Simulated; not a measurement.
# MgGe2, PBE: a self-consistent calculation at fixed positions

Program: an electronic-structure code (development build), plane waves with its own PAW datasets. The cell is a known structure type with other elements put in, then strained and with its atoms displaced. It was generated, and needn't be a real material.

## Input

Lengths are in Å, energies in eV and positions fractional. Keys for the starting density, mixing and convergence are left out.

```yaml
crystal:
  lattice:
    - [1.915333, 3.15337, -0.031928]
    - [-1.98068, 3.191098, -0.092195]
    - [0.068719, -0.081714, 4.256704]
  atoms:
    - { symbol: Mg, position: [0.038969, 0.972243, 0.01324] }
    - { symbol: Ge, position: [0.346728, 0.336053, 0.512045] }
    - { symbol: Ge, position: [0.634007, 0.626799, 0.49643] }
kpoints:
  mp_grid: { grid: [6, 5, 4], shift: [0.0, 0.0, 0.5] }
magnetization:
  spin_polarized: false
scf:
  occupations: { method: fermi_dirac }
  lower_state_search: "off"
hamiltonian:
  pseudopotentials: { kind: paw }
  xc: pbe
basis:
  ecutwfc: 420
```

## Result

- Free energy: -10509.3266 eV per cell, -3503.1089 eV per atom (its zero depends on the PAW datasets)
- Energy extrapolated to zero smearing: -10509.2978 eV per cell
- Valence electrons: 38
- k-points at the start of the run: 60
- Spin: not polarised

Electrons near each atom are the smooth valence density's integral over a sphere (radii in Å: Mg 1.40, Ge 1.40). The spheres may overlap, only waves up to 11 Å⁻¹ are summed, and the values aren't ionic charges.

| Atom | Electrons |
|---|---|
| Mg 1 | 8.89 |
| Ge 2 | 14.02 |
| Ge 3 | 14.02 |

Long-wave Fourier components of the smooth valence density, as its integral over the cell times exp(-iG·r), in electrons:

| h k l | d, Å | Re | Im |
|---|---|---|---|
| 0 0 1 | 4.253 | -14.7 | -0.07 |
| 0 1 0 | 3.347 | -5.22 | -0.18 |
| 1 0 0 | 3.290 | -5.53 | -2.56 |
| 1 1 0 | 3.170 | 2.44 | -1.38 |
| 0 1 -1 | 2.692 | 16.8 | 3.20 |
| 1 0 1 | 2.610 | 18.0 | -1.74 |
| 1 0 -1 | 2.594 | 16.8 | -0.17 |
| 1 1 -1 | 2.590 | 11.6 | 1.11 |
| 0 1 1 | 2.572 | 17.9 | 1.63 |
| 1 1 1 | 2.496 | 9.64 | -0.50 |
| 0 0 2 | 2.126 | 21.1 | -1.79 |
| 1 -1 0 | 1.947 | 19.4 | -3.10 |
| 1 2 0 | 1.873 | 17.5 | 4.20 |
| 2 1 0 | 1.843 | 17.1 | 1.19 |

This state isn't known to be the ground state.
